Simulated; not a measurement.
# AsLu, PBE: a self-consistent calculation at fixed positions

Program: an electronic-structure code (development build), plane waves with its own PAW datasets. The cell is a known structure type with other elements put in, at an estimated volume. It was generated, and needn't be a real material.

## Input

Lengths are in Å, energies in eV and positions fractional. Keys for the starting density, mixing and convergence are left out.

```yaml
crystal:
  lattice:
    - [0.0, 2.690819, 2.690819]
    - [2.690819, 0.0, 2.690819]
    - [2.690819, 2.690819, 0.0]
  atoms:
    - { symbol: As, position: [0.5, 0.5, 0.5] }
    - { symbol: Lu, position: [0.0, 0.0, 0.0] }
kpoints:
  mp_grid: { grid: [6, 6, 6], shift: [0.0, 0.0, 0.0] }
magnetization:
  spin_polarized: false
scf:
  occupations: { method: fermi_dirac }
  lower_state_search: "off"
hamiltonian:
  pseudopotentials: { kind: paw }
  xc: pbe
basis:
  ecutwfc: 420
```

## Result

- Free energy: -19591.0611 eV per cell, -9795.5305 eV per atom (its zero depends on the PAW datasets)
- Energy extrapolated to zero smearing: -19591.0555 eV per cell
- Valence electrons: 40
- k-points at the start of the run: 16
- Spin: not polarised

Electrons near each atom are the smooth valence density's integral over a sphere (radii in Å: As 1.40, Lu 1.40). The spheres may overlap, only waves up to 11 Å⁻¹ are summed, and the values aren't ionic charges.

| Atom | Electrons |
|---|---|
| As 1 | 14.57 |
| Lu 2 | 23.17 |

Long-wave Fourier components of the smooth valence density, as its integral over the cell times exp(-iG·r), in electrons:

| h k l | d, Å | Re | Im |
|---|---|---|---|
| 0 0 1 | 3.107 | 7.17 | 0.00 |
| 0 1 0 | 3.107 | 7.17 | 0.00 |
| 1 0 0 | 3.107 | 7.17 | 0.00 |
| 1 1 1 | 3.107 | 7.17 | 0.00 |
| 0 1 1 | 2.691 | 25.4 | 0.00 |
| 1 0 1 | 2.691 | 25.4 | 0.00 |
| 1 1 0 | 2.691 | 25.4 | 0.00 |
| 1 2 1 | 1.903 | 18.6 | 0.00 |
| 2 1 1 | 1.903 | 18.6 | 0.00 |
| 0 1 -1 | 1.903 | 18.6 | 0.00 |
| 1 0 -1 | 1.903 | 18.6 | 0.00 |
| 1 1 2 | 1.903 | 18.6 | 0.00 |
| 1 -1 0 | 1.903 | 18.6 | 0.00 |
| 0 1 2 | 1.623 | 4.13 | 0.00 |

This state isn't known to be the ground state.
